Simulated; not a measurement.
# Sr2SbMnO6, PBE +U: a self-consistent calculation at fixed positions

Program: an electronic-structure code (development build), plane waves with its own PAW datasets. The cell matches entry 2101591 of the Crystallography Open Database, at 1.045 times its volume per atom.

## Input

Lengths are in Å, energies in eV and positions fractional. Keys for the starting density, mixing and convergence are left out.

```yaml
crystal:
  lattice:
    - [0.0, 5.608385, 0.0]
    - [5.608385, 0.0, 0.0]
    - [2.804193, 2.804193, -4.079425]
  atoms:
    - { symbol: Sr, position: [0.258, 0.758, 0.484] }
    - { symbol: Sr, position: [0.758, 0.258, 0.484] }
    - { symbol: Sb, position: [0.001, 0.001, 0.998] }
    - { symbol: Mn, position: [0.496, 0.496, 0.008], spin: 4.5 }
    - { symbol: O, position: [0.767, 0.767, 0.466] }
    - { symbol: O, position: [0.232, 0.232, 0.536] }
    - { symbol: O, position: [0.263, 0.263, 0.956] }
    - { symbol: O, position: [0.263, 0.781, 0.956] }
    - { symbol: O, position: [0.781, 0.781, 0.956] }
    - { symbol: O, position: [0.781, 0.263, 0.956] }
kpoints:
  mp_grid: { grid: [4, 4, 5], shift: [0.0, 0.0, 0.0] }
magnetization:
  spin_polarized: true
scf:
  occupations: { method: cold, width: 0.0307 }
hamiltonian:
  pseudopotentials: { kind: paw }
  xc: pbe
  hubbard:
    projectors: all-electron-ortho-atomic
    sites: [{ species: Mn, l: d, u_eff: 1.68 }]
    double_counting: amf
basis:
  ecutwfc: 420
```

## Result

- Free energy: -20881.9244 eV per cell, -2088.1924 eV per atom (its zero depends on the PAW datasets)
- Energy extrapolated to zero smearing: -20881.9244 eV per cell
- Valence electrons: 86
- k-points at the start of the run: 27
- Spin: collinear
- Total spin moment of the cell: about 4.0 μB

Electrons near each atom are the smooth valence density's integral over a sphere (radii in Å: Sr 1.40, Sb 1.40, Mn 1.40, O 0.95). The spheres may overlap, only waves up to 11 Å⁻¹ are summed, and the values aren't ionic charges. The spin moments are the program's own, from other spheres that don't overlap.

| Atom | Electrons | Spin moment, μB |
|---|---|---|
| Sr 1 | 8.02 | 0.00 |
| Sr 2 | 8.02 | 0.00 |
| Sb 3 | 14.64 | 0.01 |
| Mn 4 | 14.36 | 3.29 |
| O 5 | 5.74 | 0.04 |
| O 6 | 5.77 | 0.06 |
| O 7 | 5.75 | 0.04 |
| O 8 | 5.75 | 0.03 |
| O 9 | 5.75 | 0.04 |
| O 10 | 5.75 | 0.03 |

Eigenvalues of the Hubbard occupation matrices (spin up; spin down):

- Mn 4 3d: 0.46 0.93 1.00 1.00 1.00; 0.10 0.10 0.12 0.18 0.26

Long-wave Fourier components of the smooth valence density, as the integral over the cell of the density times exp(-iG·r), in electrons:

| h k l | d, Å | Re | Im |
|---|---|---|---|
| 0 1 0 | 4.622 | 1.40 | -0.55 |
| 0 1 1 | 4.622 | 1.40 | 0.55 |
| 1 0 0 | 4.622 | 1.40 | -0.55 |
| 1 0 1 | 4.622 | 1.40 | 0.55 |
| 0 0 1 | 4.079 | 19.9 | 4.09 |
| 1 1 1 | 3.966 | 20.4 | 0.00 |
| 1 -1 0 | 3.966 | 20.4 | 0.00 |
| 1 1 0 | 2.844 | 18.3 | -0.50 |
| 1 1 2 | 2.844 | 18.3 | 0.50 |
| 1 -1 1 | 2.844 | 18.3 | 0.50 |
| 1 -1 -1 | 2.844 | 18.3 | -0.50 |
| 0 2 1 | 2.804 | 18.0 | 0.00 |
| 2 0 1 | 2.804 | 18.0 | 0.00 |
| 0 1 2 | 2.447 | -3.27 | 1.18 |

This state isn't known to be the ground state.
